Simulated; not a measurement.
# U3Si, PBE: a self-consistent calculation at fixed positions

Program: an electronic-structure code (development build), plane waves with its own PAW datasets. The cell matches entry 1534279 of the Crystallography Open Database, at 1.031 times its volume per atom.

## Input

Lengths are in Å, energies in eV and positions fractional. Keys for the starting density, mixing and convergence are left out.

```yaml
crystal:
  lattice:
    - [4.39055796, 0.0, 0.0]
    - [0.0, 4.39055796, 0.0]
    - [0.0, 0.0, 4.39055796]
  atoms:
    - { symbol: U, position: [0.0, 0.5, 0.5] }
    - { symbol: U, position: [0.5, 0.0, 0.5] }
    - { symbol: U, position: [0.5, 0.5, 0.0] }
    - { symbol: Si, position: [0.0, 0.0, 0.0] }
kpoints:
  mp_grid: { grid: [4, 4, 4], shift: [0.0, 0.0, 0.0] }
magnetization:
  spin_polarized: true
scf:
  occupations: { method: cold, width: 0.0352 }
hamiltonian:
  pseudopotentials: { kind: paw }
  xc: pbe
basis:
  ecutwfc: 420
```

## Result

- Free energy: -42907.9994 eV per cell, -10726.9999 eV per atom (its zero depends on the PAW datasets)
- Energy extrapolated to zero smearing: -42907.9998 eV per cell
- Valence electrons: 46
- k-points at the start of the run: 10
- Spin: collinear
- Total spin moment of the cell: about 1.1 μB

Electrons near each atom are the smooth valence density's integral over a sphere (radii in Å: U 1.40, Si 1.40). The spheres may overlap, only waves up to 11 Å⁻¹ are summed, and the values aren't ionic charges. The spin moments are the program's own, from other spheres that don't overlap.

| Atom | Electrons | Spin moment, μB |
|---|---|---|
| U 1 | 11.24 | 0.35 |
| U 2 | 11.24 | 0.35 |
| U 3 | 11.24 | 0.35 |
| Si 4 | 3.43 | -0.03 |

Long-wave Fourier components of the smooth valence density, as the integral over the cell of the density times exp(-iG·r), in electrons:

| h k l | d, Å | Re | Im |
|---|---|---|---|
| 0 0 1 | 4.391 | -6.59 | 0.00 |
| 0 1 0 | 4.391 | -6.59 | 0.00 |
| 1 0 0 | 4.391 | -6.59 | 0.00 |
| 0 1 1 | 3.105 | -4.50 | 0.00 |
| 0 1 -1 | 3.105 | -4.50 | 0.00 |
| 1 0 1 | 3.105 | -4.50 | 0.00 |
| 1 0 -1 | 3.105 | -4.50 | 0.00 |
| 1 1 0 | 3.105 | -4.50 | 0.00 |
| 1 -1 0 | 3.105 | -4.50 | 0.00 |
| 1 1 1 | 2.535 | 12.1 | 0.00 |
| 1 1 -1 | 2.535 | 12.1 | 0.00 |
| 1 -1 1 | 2.535 | 12.1 | 0.00 |
| 1 -1 -1 | 2.535 | 12.1 | 0.00 |
| 0 0 2 | 2.195 | 7.99 | 0.00 |

This state isn't known to be the ground state. An open f shell has many self-consistent states, and a run often ends in a higher one.
